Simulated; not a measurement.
# Al4Pt8, r2SCAN: a self-consistent calculation at fixed positions

Program: an electronic-structure code (development build), plane waves with its own PAW datasets. The cell is a known structure type with other elements put in, then strained and with its atoms displaced. It was generated, and needn't be a real material.

## Input

Lengths are in Å, energies in eV and positions fractional. Keys for the starting density, mixing and convergence are left out.

```yaml
crystal:
  lattice:
    - [6.593451, -0.143745, 0.17376]
    - [-0.0892, 4.126588, 0.02648]
    - [0.187627, 0.046079, 7.070664]
  atoms:
    - { symbol: Al, position: [0.124197, 0.255164, 0.08777] }
    - { symbol: Al, position: [0.374461, 0.71386, 0.582771] }
    - { symbol: Al, position: [0.658894, 0.213493, 0.412185] }
    - { symbol: Al, position: [0.884012, 0.73732, 0.938163] }
    - { symbol: Pt, position: [0.296139, 0.22492, 0.371312] }
    - { symbol: Pt, position: [0.199894, 0.715321, 0.898108] }
    - { symbol: Pt, position: [0.760128, 0.356457, 0.121858] }
    - { symbol: Pt, position: [0.68382, 0.739699, 0.62032] }
    - { symbol: Pt, position: [0.045198, 0.249879, 0.670024] }
    - { symbol: Pt, position: [0.492621, 0.738775, 0.221463] }
    - { symbol: Pt, position: [0.526954, 0.28436, 0.833966] }
    - { symbol: Pt, position: [0.972615, 0.731408, 0.377794] }
kpoints:
  mp_grid: { grid: [3, 5, 3], shift: [0.5, 0.5, 0.5] }
magnetization:
  spin_polarized: false
scf:
  occupations: { method: fermi_dirac, width: 0.0366 }
  lower_state_search: "off"
hamiltonian:
  pseudopotentials: { kind: paw }
  xc: r2scan
basis:
  ecutwfc: 500
```

## Result

- Free energy: -102458.2082 eV per cell, -8538.1840 eV per atom (its zero depends on the PAW datasets)
- Energy extrapolated to zero smearing: -102458.1918 eV per cell
- Valence electrons: 156
- k-points at the start of the run: 23
- Spin: not polarised

Electrons near each atom are the smooth valence density's integral over a sphere (radii in Å: Al 1.40, Pt 1.40). The spheres may overlap, only waves up to 11 Å⁻¹ are summed, and the values aren't ionic charges.

| Atom | Electrons |
|---|---|
| Al 1 | 2.57 |
| Al 2 | 3.05 |
| Al 3 | 2.83 |
| Al 4 | 3.20 |
| Pt 5 | 17.35 |
| Pt 6 | 17.40 |
| Pt 7 | 17.56 |
| Pt 8 | 17.49 |
| Pt 9 | 16.89 |
| Pt 10 | 17.12 |
| Pt 11 | 16.95 |
| Pt 12 | 16.94 |

Long-wave Fourier components of the smooth valence density, as its integral over the cell times exp(-iG·r), in electrons:

| h k l | d, Å | Re | Im |
|---|---|---|---|
| 0 0 1 | 7.063 | -6.63 | -1.55 |
| 1 0 0 | 6.582 | -5.27 | 0.46 |
| 1 0 1 | 4.948 | -9.80 | 5.51 |
| 1 0 -1 | 4.692 | -13.6 | -4.52 |
| 0 1 0 | 4.123 | -15.8 | 2.97 |
| 0 1 1 | 3.584 | -0.03 | -3.53 |
| 1 -1 0 | 3.565 | 5.15 | -9.49 |
| 0 1 -1 | 3.538 | -18.2 | -5.74 |
| 0 0 2 | 3.531 | -18.0 | 7.75 |
| 1 1 0 | 3.427 | -4.16 | -6.67 |
| 2 0 0 | 3.291 | 4.87 | -12.9 |
| 1 -1 1 | 3.204 | -37.9 | -4.06 |
| 1 0 2 | 3.183 | 47.2 | 0.12 |
| 1 -1 -1 | 3.162 | -24.5 | -8.54 |

This state isn't known to be the ground state.
